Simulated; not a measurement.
# BrLiF4Zn, PBE: a self-consistent calculation at fixed positions

Program: an electronic-structure code (development build), plane waves with its own PAW datasets. The cell is a known structure type with other elements put in, at an estimated volume. It was generated, and needn't be a real material.

## Input

Lengths are in Å, energies in eV and positions fractional. Keys for the starting density, mixing and convergence are left out.

```yaml
crystal:
  lattice:
    - [0.0, 5.231087, 0.0]
    - [5.231087, 0.0, 0.0]
    - [2.615544, 2.615544, -4.063255]
  atoms:
    - { symbol: Br, position: [0.75, 0.25, 0.5] }
    - { symbol: Li, position: [0.5, 0.5, 0.0] }
    - { symbol: F, position: [0.412, 0.9223, 0.7304] }
    - { symbol: F, position: [0.0777, 0.1424, 0.2696] }
    - { symbol: F, position: [0.8576, 0.3473, 0.7304] }
    - { symbol: F, position: [0.6527, 0.588, 0.2696] }
    - { symbol: Zn, position: [0.0, 0.0, 0.0] }
kpoints:
  mp_grid: { grid: [4, 4, 5], shift: [0.5, 0.5, 0.5] }
magnetization:
  spin_polarized: false
scf:
  occupations: { method: cold, width: 0.0818 }
  lower_state_search: "off"
hamiltonian:
  pseudopotentials: { kind: paw }
  xc: pbe
basis:
  ecutwfc: 420
```

## Result

- Free energy: -9532.5200 eV per cell, -1361.7886 eV per atom (its zero depends on the PAW datasets)
- Energy extrapolated to zero smearing: -9532.5208 eV per cell
- Valence electrons: 50
- k-points at the start of the run: 40
- Spin: not polarised

Electrons near each atom are the smooth valence density's integral over a sphere (radii in Å: Br 1.40, Li 1.40, F 0.96, Zn 1.40). The spheres may overlap, only waves up to 11 Å⁻¹ are summed, and the values aren't ionic charges.

| Atom | Electrons |
|---|---|
| Br 1 | 7.16 |
| Li 2 | 2.56 |
| F 3 | 6.74 |
| F 4 | 6.74 |
| F 5 | 6.74 |
| F 6 | 6.74 |
| Zn 7 | 11.03 |

Long-wave Fourier components of the smooth valence density, as its integral over the cell times exp(-iG·r), in electrons:

| h k l | d, Å | Re | Im |
|---|---|---|---|
| 0 1 0 | 4.399 | 8.20 | -8.12 |
| 0 1 1 | 4.399 | 8.20 | 8.12 |
| 1 0 0 | 4.399 | 8.20 | 8.12 |
| 1 0 1 | 4.399 | 8.20 | -8.12 |
| 0 0 1 | 4.063 | 4.63 | 0.00 |
| 1 1 1 | 3.699 | 6.42 | 0.00 |
| 1 -1 0 | 3.699 | 6.42 | 0.00 |
| 1 1 2 | 2.735 | 12.0 | 19.6 |
| 1 1 0 | 2.735 | 12.0 | -19.6 |
| 1 -1 1 | 2.735 | 12.0 | -19.6 |
| 1 -1 -1 | 2.735 | 12.0 | 19.6 |
| 0 2 1 | 2.615 | -6.86 | 0.00 |
| 2 0 1 | 2.615 | -6.85 | 0.00 |
| 0 1 2 | 2.405 | 5.24 | 0.77 |

This state isn't known to be the ground state.
